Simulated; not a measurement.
# N2Nd, HSE06: a self-consistent calculation at fixed positions

Program: an electronic-structure code (development build), plane waves with its own PAW datasets. The cell is a known structure type with other elements put in, at an estimated volume. It was generated, and needn't be a real material.

## Input

Lengths are in Å, energies in eV and positions fractional. Keys for the starting density, mixing and convergence are left out.

```yaml
crystal:
  lattice:
    - [0.0, 2.898323, 2.898323]
    - [2.898323, 0.0, 2.898323]
    - [2.898323, 2.898323, 0.0]
  atoms:
    - { symbol: "N", position: [0.25, 0.25, 0.25] }
    - { symbol: "N", position: [0.75, 0.75, 0.75] }
    - { symbol: Nd, position: [0.0, 0.0, 0.0] }
kpoints:
  mp_grid: { grid: [3, 3, 3], shift: [0, 0, 0] }
magnetization:
  spin_polarized: false
scf:
  occupations: { method: fermi_dirac }
hamiltonian:
  pseudopotentials: { kind: paw }
  xc: hse06
basis:
  ecutwfc: 420
```

## Result

The hybrid ran on the mesh above. Its free energy and density were then corrected to a 5×5×5 mesh, by adding the change that a PBE run showed between the two meshes.

- Free energy: -8096.8225 eV per cell, -2698.9408 eV per atom (its zero depends on the PAW datasets)
- Valence electrons: 24
- Spin: not polarised

Electrons near each atom are the smooth valence density's integral over a sphere (radii in Å: N 1.02, Nd 1.40). The spheres may overlap, only waves up to 11 Å⁻¹ are summed, and the values aren't ionic charges.

| Atom | Electrons |
|---|---|
| N 1 | 4.52 |
| N 2 | 4.52 |
| Nd 3 | 11.38 |

Long-wave Fourier components of the smooth valence density, as its integral over the cell times exp(-iG·r), in electrons:

| h k l | d, Å | Re | Im |
|---|---|---|---|
| 0 0 1 | 3.347 | 7.28 | 0.00 |
| 0 1 0 | 3.347 | 7.28 | 0.00 |
| 1 0 0 | 3.347 | 7.28 | 0.00 |
| 1 1 1 | 3.347 | 7.28 | 0.00 |
| 0 1 1 | 2.898 | -0.44 | 0.00 |
| 1 0 1 | 2.898 | -0.44 | 0.00 |
| 1 1 0 | 2.898 | -0.41 | 0.00 |
| 0 1 -1 | 2.049 | 7.33 | 0.00 |
| 1 0 -1 | 2.049 | 7.33 | 0.00 |
| 1 1 2 | 2.049 | 7.43 | 0.00 |
| 1 -1 0 | 2.049 | 7.28 | 0.00 |
| 1 2 1 | 2.049 | 7.33 | 0.00 |
| 2 1 1 | 2.049 | 7.33 | 0.00 |
| 0 1 2 | 1.748 | 1.97 | 0.00 |

A later search on this cell and these settings reached a lower state, so the state above isn't the ground state.
